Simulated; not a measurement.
# Ge2Ti2Y2, PBE: a self-consistent calculation at fixed positions

Program: an electronic-structure code (development build), plane waves with its own PAW datasets. The cell is strained, with displaced atoms. It was generated, and needn't be a real material.

## Input

Lengths are in Å, energies in eV and positions fractional. Keys for the starting density, mixing and convergence are left out.

```yaml
crystal:
  lattice:
    - [0.021567, 4.074908, 0.009492]
    - [4.017787, 0.021567, -0.031621]
    - [2.079255, 2.030353, -7.605361]
  atoms:
    - { symbol: Ge, position: [0.143621, 0.155679, 0.70755] }
    - { symbol: Ge, position: [0.84161, 0.790203, 0.265796] }
    - { symbol: Ti, position: [0.465561, 0.046492, 0.000713] }
    - { symbol: Ti, position: [0.989396, 0.437242, 0.016243] }
    - { symbol: "Y", position: [0.365312, 0.365737, 0.33623] }
    - { symbol: "Y", position: [0.715344, 0.655625, 0.64939] }
kpoints:
  mp_grid: { grid: [5, 5, 3], shift: [0.5, 0.0, 0.0] }
magnetization:
  spin_polarized: false
scf:
  occupations: { method: fermi_dirac }
  lower_state_search: "off"
hamiltonian:
  pseudopotentials: { kind: paw }
  xc: pbe
basis:
  ecutwfc: 420
```

## Result

- Free energy: -21288.8744 eV per cell, -3548.1457 eV per atom (its zero depends on the PAW datasets)
- Energy extrapolated to zero smearing: -21288.7491 eV per cell
- Valence electrons: 74
- k-points at the start of the run: 38
- Spin: not polarised

Electrons near each atom are the smooth valence density's integral over a sphere (radii in Å: Ge 1.40, Ti 1.40, Y 1.40). The spheres may overlap, only waves up to 11 Å⁻¹ are summed, and the values aren't ionic charges.

| Atom | Electrons |
|---|---|
| Ge 1 | 13.13 |
| Ge 2 | 13.30 |
| Ti 3 | 10.83 |
| Ti 4 | 10.89 |
| Y 5 | 9.10 |
| Y 6 | 8.98 |

Long-wave Fourier components of the smooth valence density, as its integral over the cell times exp(-iG·r), in electrons:

| h k l | d, Å | Re | Im |
|---|---|---|---|
| 0 0 1 | 7.593 | 6.51 | -2.05 |
| 1 0 0 | 3.940 | 7.02 | 0.84 |
| 1 0 1 | 3.931 | 8.85 | 1.27 |
| 0 1 1 | 3.899 | 13.3 | -0.41 |
| 0 1 0 | 3.869 | 0.79 | -3.81 |
| 0 0 2 | 3.797 | -8.39 | -5.75 |
| 1 0 -1 | 3.182 | -7.51 | -3.02 |
| 0 1 2 | 3.171 | -2.90 | -8.21 |
| 1 0 2 | 3.167 | -5.35 | -8.05 |
| 0 1 -1 | 3.123 | -7.83 | -8.69 |
| 1 1 1 | 2.876 | 13.0 | 0.75 |
| 1 -1 0 | 2.845 | 15.2 | -5.20 |
| 1 1 2 | 2.697 | -16.3 | 1.33 |
| 1 1 0 | 2.683 | -25.1 | -3.29 |

This state isn't known to be the ground state.
